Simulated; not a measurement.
# Ge6Ta3, PBE: a self-consistent calculation at fixed positions

Program: an electronic-structure code (development build), plane waves with its own PAW datasets. The cell is strained, with displaced atoms. It was generated, and needn't be a real material.

## Input

Lengths are in Å, energies in eV and positions fractional. Keys for the starting density, mixing and convergence are left out.

```yaml
crystal:
  lattice:
    - [2.481838, 4.331612, -0.012357]
    - [-2.558996, 4.376159, -0.003754]
    - [-0.011725, -0.012677, 6.887064]
  atoms:
    - { symbol: Ge, position: [0.163742, 0.167663, 0.504163] }
    - { symbol: Ge, position: [0.82152, 0.326028, 0.83827] }
    - { symbol: Ge, position: [0.690569, 0.143659, 0.15637] }
    - { symbol: Ge, position: [0.834074, 0.845835, 0.514673] }
    - { symbol: Ge, position: [0.150039, 0.660446, 0.842603] }
    - { symbol: Ge, position: [0.350211, 0.807936, 0.157135] }
    - { symbol: Ta, position: [0.522578, 0.517127, 0.516979] }
    - { symbol: Ta, position: [0.497061, 0.991042, 0.839186] }
    - { symbol: Ta, position: [0.97616, 0.501491, 0.138075] }
kpoints:
  mp_grid: { grid: [4, 4, 3], shift: [0.0, 0.0, 0.0] }
magnetization:
  spin_polarized: false
scf:
  occupations: { method: fermi_dirac }
  lower_state_search: "off"
hamiltonian:
  pseudopotentials: { kind: paw }
  xc: pbe
basis:
  ecutwfc: 420
```

## Result

- Free energy: -55567.7175 eV per cell, -6174.1908 eV per atom (its zero depends on the PAW datasets)
- Energy extrapolated to zero smearing: -55567.6524 eV per cell
- Valence electrons: 123
- k-points at the start of the run: 26
- Spin: not polarised

Electrons near each atom are the smooth valence density's integral over a sphere (radii in Å: Ge 1.40, Ta 1.40). The spheres may overlap, only waves up to 11 Å⁻¹ are summed, and the values aren't ionic charges.

| Atom | Electrons |
|---|---|
| Ge 1 | 12.99 |
| Ge 2 | 13.31 |
| Ge 3 | 13.07 |
| Ge 4 | 13.04 |
| Ge 5 | 13.24 |
| Ge 6 | 13.11 |
| Ta 7 | 11.13 |
| Ta 8 | 11.25 |
| Ta 9 | 11.25 |

Long-wave Fourier components of the smooth valence density, as its integral over the cell times exp(-iG·r), in electrons:

| h k l | d, Å | Re | Im |
|---|---|---|---|
| 0 0 1 | 6.887 | 4.49 | 3.93 |
| 0 1 0 | 4.396 | 2.82 | 2.33 |
| 1 1 0 | 4.353 | 3.34 | -2.15 |
| 1 0 0 | 4.329 | 3.34 | 5.05 |
| 0 1 1 | 3.707 | -3.38 | -4.08 |
| 0 1 -1 | 3.704 | -5.16 | 5.61 |
| 1 1 -1 | 3.686 | 5.92 | 2.82 |
| 1 1 1 | 3.674 | 2.71 | 0.73 |
| 1 0 -1 | 3.673 | -2.22 | -3.98 |
| 1 0 1 | 3.657 | -1.42 | 5.23 |
| 0 0 2 | 3.443 | 6.71 | -5.04 |
| 0 1 2 | 2.712 | 4.98 | -5.60 |
| 0 1 -2 | 2.709 | 0.49 | 5.37 |
| 1 1 -2 | 2.706 | -6.37 | -0.41 |

This state isn't known to be the ground state.
